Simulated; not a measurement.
# Ba2Zn2F8, a composed functional: a self-consistent calculation at fixed positions

Program: an electronic-structure code (development build), plane waves with its own PAW datasets. The cell is a known structure type with other elements put in, at an estimated volume, with no exact symmetry. It was generated, and needn't be a real material.

## Input

Lengths are in Å, energies in eV and positions fractional. Keys for the starting density, mixing and convergence are left out.

```yaml
crystal:
  lattice:
    - [4.31715058, -0.00130047, -0.00301278]
    - [2.1608298, -7.46485104, 0.00583384]
    - [0.00419659, 0.00589876, -5.99149574]
  atoms:
    - { symbol: Ba, position: [0.885113, 0.30215, 0.551679] }
    - { symbol: Ba, position: [0.153378, 0.717925, 0.032273] }
    - { symbol: Zn, position: [0.423424, 0.187179, 0.005559] }
    - { symbol: Zn, position: [0.60893, 0.814574, 0.496546] }
    - { symbol: F, position: [0.33551, 0.385372, 0.780051] }
    - { symbol: F, position: [0.706149, 0.606081, 0.300378] }
    - { symbol: F, position: [0.333952, 0.327467, 0.253448] }
    - { symbol: F, position: [0.669443, 0.673649, 0.758278] }
    - { symbol: F, position: [0.473003, 0.058999, 0.658138] }
    - { symbol: F, position: [0.540168, 0.925103, 0.175196] }
    - { symbol: F, position: [0.91669, 0.148385, 0.989103] }
    - { symbol: F, position: [0.069804, 0.844219, 0.479686] }
kpoints:
  mp_grid: { grid: [4, 3, 3], shift: [0.0, 0.0, 0.5] }
magnetization:
  spin_polarized: false
scf:
  occupations: { method: fermi_dirac }
  lower_state_search: "off"
hamiltonian:
  pseudopotentials: { kind: paw }
  xc: { exchange: r2scan, correlation: pbe }
basis:
  ecutwfc: 500
```

## Result

- Free energy: -25073.0430 eV per cell, -2089.4203 eV per atom (its zero depends on the PAW datasets)
- Energy extrapolated to zero smearing: -25073.0430 eV per cell
- Valence electrons: 100
- k-points at the start of the run: 19
- Spin: not polarised

Electrons near each atom are the smooth valence density's integral over a sphere (radii in Å: Ba 1.40, Zn 1.40, F 0.96). The spheres may overlap, only waves up to 11 Å⁻¹ are summed, and the values aren't ionic charges.

| Atom | Electrons |
|---|---|
| Ba 1 | 7.30 |
| Ba 2 | 7.28 |
| Zn 3 | 11.51 |
| Zn 4 | 11.61 |
| F 5 | 6.77 |
| F 6 | 6.77 |
| F 7 | 6.78 |
| F 8 | 6.77 |
| F 9 | 6.74 |
| F 10 | 6.75 |
| F 11 | 6.73 |
| F 12 | 6.74 |

Long-wave Fourier components of the smooth valence density, as its integral over the cell times exp(-iG·r), in electrons:

| h k l | d, Å | Re | Im |
|---|---|---|---|
| 0 1 0 | 7.464 | 7.93 | 0.79 |
| 0 0 1 | 5.992 | -1.05 | -0.31 |
| 0 1 -1 | 4.677 | -4.37 | -15.9 |
| 0 1 1 | 4.668 | 5.78 | -17.4 |
| 1 1 0 | 4.148 | -21.5 | 1.71 |
| 1 0 0 | 4.146 | -21.1 | 2.49 |
| 0 2 0 | 3.732 | -21.7 | 1.97 |
| 1 0 1 | 3.413 | -1.26 | -12.0 |
| 1 1 1 | 3.412 | 3.12 | 13.7 |
| 1 1 -1 | 3.409 | 4.29 | 11.0 |
| 1 0 -1 | 3.407 | -1.55 | -11.0 |
| 1 2 0 | 3.262 | 9.36 | 0.13 |
| 1 -1 0 | 3.260 | 10.1 | -0.73 |
| 0 2 -1 | 3.171 | -7.25 | -20.2 |

This state isn't known to be the ground state.
